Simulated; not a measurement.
# S8SnMo6, a composed functional: a self-consistent calculation at fixed positions

Program: an electronic-structure code (development build), plane waves with its own PAW datasets. The cell is strained, with displaced atoms. It was generated, and needn't be a real material.

## Input

Lengths are in Å, energies in eV and positions fractional. Keys for the starting density, mixing and convergence are left out.

```yaml
crystal:
  lattice:
    - [6.455513, -0.070336, 0.041468]
    - [-0.036529, 6.702349, -0.042651]
    - [0.074906, -0.00832, 6.645584]
  atoms:
    - { symbol: S, position: [0.36492, 0.122344, 0.742109] }
    - { symbol: S, position: [0.743778, 0.369867, 0.13049] }
    - { symbol: S, position: [0.132898, 0.741262, 0.381378] }
    - { symbol: S, position: [0.612887, 0.869375, 0.263658] }
    - { symbol: S, position: [0.258617, 0.620781, 0.865557] }
    - { symbol: S, position: [0.865973, 0.259804, 0.631244] }
    - { symbol: S, position: [0.237038, 0.245672, 0.239533] }
    - { symbol: S, position: [0.746816, 0.757837, 0.754138] }
    - { symbol: Sn, position: [0.000954, 0.996066, 0.998967] }
    - { symbol: Mo, position: [0.233494, 0.420569, 0.553308] }
    - { symbol: Mo, position: [0.567554, 0.211906, 0.418977] }
    - { symbol: Mo, position: [0.429175, 0.563018, 0.215653] }
    - { symbol: Mo, position: [0.769459, 0.589091, 0.439737] }
    - { symbol: Mo, position: [0.454513, 0.777117, 0.591869] }
    - { symbol: Mo, position: [0.581119, 0.429604, 0.783466] }
kpoints:
  mp_grid: { grid: [3, 3, 3], shift: [0.0, 0.0, 0.0] }
magnetization:
  spin_polarized: false
scf:
  occupations: { method: fermi_dirac, width: 0.0174 }
  lower_state_search: "off"
hamiltonian:
  pseudopotentials: { kind: paw }
  xc:
    exchange: { pbe: { weight: 1.0, kappa: 0.536, mu: 0.1873 } }
    correlation: pbe
basis:
  ecutwfc: 420
```

## Result

- Free energy: -42723.6315 eV per cell, -2848.2421 eV per atom (its zero depends on the PAW datasets)
- Energy extrapolated to zero smearing: -42723.6247 eV per cell
- Valence electrons: 146
- k-points at the start of the run: 14
- Spin: not polarised

Electrons near each atom are the smooth valence density's integral over a sphere (radii in Å: S 1.32, Sn 1.40, Mo 1.40). The spheres may overlap, only waves up to 11 Å⁻¹ are summed, and the values aren't ionic charges.

| Atom | Electrons |
|---|---|
| S 1 | 5.42 |
| S 2 | 5.45 |
| S 3 | 5.42 |
| S 4 | 5.54 |
| S 5 | 5.47 |
| S 6 | 5.47 |
| S 7 | 5.49 |
| S 8 | 5.69 |
| Sn 9 | 11.94 |
| Mo 10 | 12.85 |
| Mo 11 | 12.81 |
| Mo 12 | 12.86 |
| Mo 13 | 12.90 |
| Mo 14 | 13.06 |
| Mo 15 | 12.87 |

Long-wave Fourier components of the smooth valence density, as the integral over the cell of the density times exp(-iG·r), in electrons:

| h k l | d, Å | Re | Im |
|---|---|---|---|
| 0 1 0 | 6.702 | -26.6 | 0.56 |
| 0 0 1 | 6.645 | -27.0 | 0.70 |
| 1 0 0 | 6.454 | -30.0 | 1.70 |
| 0 1 -1 | 4.736 | 15.7 | -1.05 |
| 0 1 1 | 4.701 | 16.7 | -0.42 |
| 1 -1 0 | 4.687 | 17.7 | 0.95 |
| 1 0 1 | 4.671 | 18.6 | -1.67 |
| 1 1 0 | 4.612 | 17.7 | -0.62 |
| 1 0 -1 | 4.590 | 16.9 | -0.55 |
| 1 -1 1 | 3.863 | 14.5 | -1.40 |
| 1 1 1 | 3.802 | 26.4 | -0.36 |
| 1 -1 -1 | 3.798 | 14.0 | -0.97 |
| 1 1 -1 | 3.775 | 16.6 | -1.00 |
| 0 2 0 | 3.351 | 0.53 | -0.49 |

This state isn't known to be the ground state.
